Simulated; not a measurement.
# Be3F6, a composed functional: a self-consistent calculation at fixed positions

Program: an electronic-structure code (development build), plane waves with its own PAW datasets. The cell is strained, with displaced atoms. It was generated, and needn't be a real material.

## Input

Lengths are in Å, energies in eV and positions fractional. Keys for the starting density, mixing and convergence are left out.

```yaml
crystal:
  lattice:
    - [2.512355, 4.274932, 0.049939]
    - [-2.378246, 4.197504, 0.004735]
    - [0.049632, 0.034659, 5.452479]
  atoms:
    - { symbol: Be, position: [0.503533, 0.502189, 0.989365] }
    - { symbol: Be, position: [0.527574, 0.989486, 0.321476] }
    - { symbol: Be, position: [0.983185, 0.489127, 0.644038] }
    - { symbol: F, position: [0.188903, 0.212716, 0.501091] }
    - { symbol: F, position: [0.805488, 0.409109, 0.830976] }
    - { symbol: F, position: [0.590296, 0.175547, 0.18] }
    - { symbol: F, position: [0.790265, 0.794226, 0.49903] }
    - { symbol: F, position: [0.189346, 0.600167, 0.85188] }
    - { symbol: F, position: [0.417052, 0.804218, 0.180668] }
kpoints:
  mp_grid: { grid: [4, 4, 4], shift: [0.5, 0.5, 0.5] }
magnetization:
  spin_polarized: true
scf:
  occupations: { method: cold, width: 0.0634 }
hamiltonian:
  pseudopotentials: { kind: paw }
  xc:
    exchange: { pbe: { weight: 1.0, kappa: 1.158, mu: 0.1417 } }
    correlation: { lyp: 1.0 }
basis:
  ecutwfc: 420
```

## Result

- Free energy: -5098.6877 eV per cell, -566.5209 eV per atom (its zero depends on the PAW datasets)
- Energy extrapolated to zero smearing: -5098.6877 eV per cell
- Valence electrons: 48
- k-points at the start of the run: 32
- Spin: collinear, with every site's spin moment under 0.01 μB

Electrons near each atom are the smooth valence density's integral over a sphere (radii in Å: Be 1.31, F 0.96). The spheres may overlap, only waves up to 11 Å⁻¹ are summed, and the values aren't ionic charges.

| Atom | Electrons |
|---|---|
| Be 1 | 4.19 |
| Be 2 | 7.01 |
| Be 3 | 6.05 |
| F 4 | 6.82 |
| F 5 | 6.82 |
| F 6 | 6.86 |
| F 7 | 6.83 |
| F 8 | 6.75 |
| F 9 | 6.81 |

Long-wave Fourier components of the smooth valence density, as its integral over the cell times exp(-iG·r), in electrons:

| h k l | d, Å | Re | Im |
|---|---|---|---|
| 0 0 1 | 5.452 | -0.54 | -0.95 |
| 1 0 0 | 4.293 | -3.09 | 0.76 |
| 1 1 0 | 4.234 | -6.68 | -0.50 |
| 0 1 0 | 4.177 | -2.96 | 0.57 |
| 1 0 1 | 3.409 | -6.37 | 12.7 |
| 1 1 1 | 3.364 | 13.7 | 2.05 |
| 1 0 -1 | 3.337 | -6.09 | -14.1 |
| 0 1 -1 | 3.331 | -6.97 | 13.8 |
| 1 1 -1 | 3.324 | 12.2 | 0.17 |
| 0 1 1 | 3.301 | -6.12 | -12.3 |
| 0 0 2 | 2.726 | -0.50 | 1.38 |
| 2 1 0 | 2.479 | -4.18 | -1.09 |
| 1 -1 0 | 2.444 | -6.32 | 1.27 |
| 1 2 0 | 2.412 | -5.08 | 1.26 |

This state isn't known to be the ground state.
